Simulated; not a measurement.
# Tm2Pd4Si4, PBE: a self-consistent calculation at fixed positions

Program: an electronic-structure code (development build), plane waves with its own PAW datasets. The cell is a slab in vacuum. It was generated, and needn't be a real material.

## Input

Lengths are in Å, energies in eV and positions fractional. Keys for the starting density, mixing and convergence are left out.

```yaml
crystal:
  lattice:
    - [4.032499, 0.0, 0.0]
    - [0.152548, 4.13663, 0.0]
    - [0.0, 0.0, 17.52187]
  atoms:
    - { symbol: Tm, position: [0.168719, 0.140749, 0.11164] }
    - { symbol: Tm, position: [0.771414, 0.665222, 0.385572] }
    - { symbol: Pd, position: [0.195777, 0.686277, 0.246439] }
    - { symbol: Pd, position: [0.790083, 0.218031, 0.506277] }
    - { symbol: Pd, position: [0.74216, 0.235007, 0.236004] }
    - { symbol: Pd, position: [0.319269, 0.723627, 0.520495] }
    - { symbol: Si, position: [0.753149, 0.681905, 0.1762] }
    - { symbol: Si, position: [0.287265, 0.129226, 0.449871] }
    - { symbol: Si, position: [0.687615, 0.723863, 0.033897] }
    - { symbol: Si, position: [0.235584, 0.209386, 0.311255] }
kpoints:
  mp_grid: { grid: [5, 4, 1], shift: [0.0, 0.5, 0.0] }
magnetization:
  spin_polarized: false
scf:
  occupations: { method: fermi_dirac }
  lower_state_search: "off"
hamiltonian:
  pseudopotentials: { kind: paw }
  xc: pbe
basis:
  ecutwfc: 420
```

## Result

- Free energy: -56260.0228 eV per cell, -5626.0023 eV per atom (its zero depends on the PAW datasets)
- Energy extrapolated to zero smearing: -56259.5953 eV per cell
- Valence electrons: 134
- k-points at the start of the run: 10
- Spin: not polarised

Electrons near each atom are the smooth valence density's integral over a sphere (radii in Å: Tm 1.40, Pd 1.40, Si 1.40). The spheres may overlap, only waves up to 11 Å⁻¹ are summed, and the values aren't ionic charges.

| Atom | Electrons |
|---|---|
| Tm 1 | 20.92 |
| Tm 2 | 20.94 |
| Pd 3 | 17.84 |
| Pd 4 | 17.51 |
| Pd 5 | 17.87 |
| Pd 6 | 17.42 |
| Si 7 | 4.25 |
| Si 8 | 4.29 |
| Si 9 | 2.94 |
| Si 10 | 3.86 |

Long-wave Fourier components of the smooth valence density, as its integral over the cell times exp(-iG·r), in electrons:

| h k l | d, Å | Re | Im |
|---|---|---|---|
| 0 0 1 | 17.522 | -32.7 | -71.0 |
| 0 0 2 | 8.761 | 7.56 | -9.01 |
| 0 0 3 | 5.841 | -34.5 | 2.17 |
| 0 0 4 | 4.380 | 20.8 | -3.87 |
| 0 1 0 | 4.137 | -0.61 | 1.11 |
| 1 0 0 | 4.030 | 12.0 | 3.80 |
| 0 1 1 | 4.026 | 11.9 | -16.1 |
| 0 1 -1 | 4.026 | 14.2 | -21.2 |
| 1 0 1 | 3.927 | 10.1 | -32.1 |
| 1 0 -1 | 3.927 | 3.73 | -8.62 |
| 0 1 2 | 3.741 | -17.8 | -16.7 |
| 0 1 -2 | 3.741 | 30.0 | 18.9 |
| 1 0 2 | 3.661 | -33.5 | -4.25 |
| 1 0 -2 | 3.661 | 22.9 | 5.59 |

This state isn't known to be the ground state.
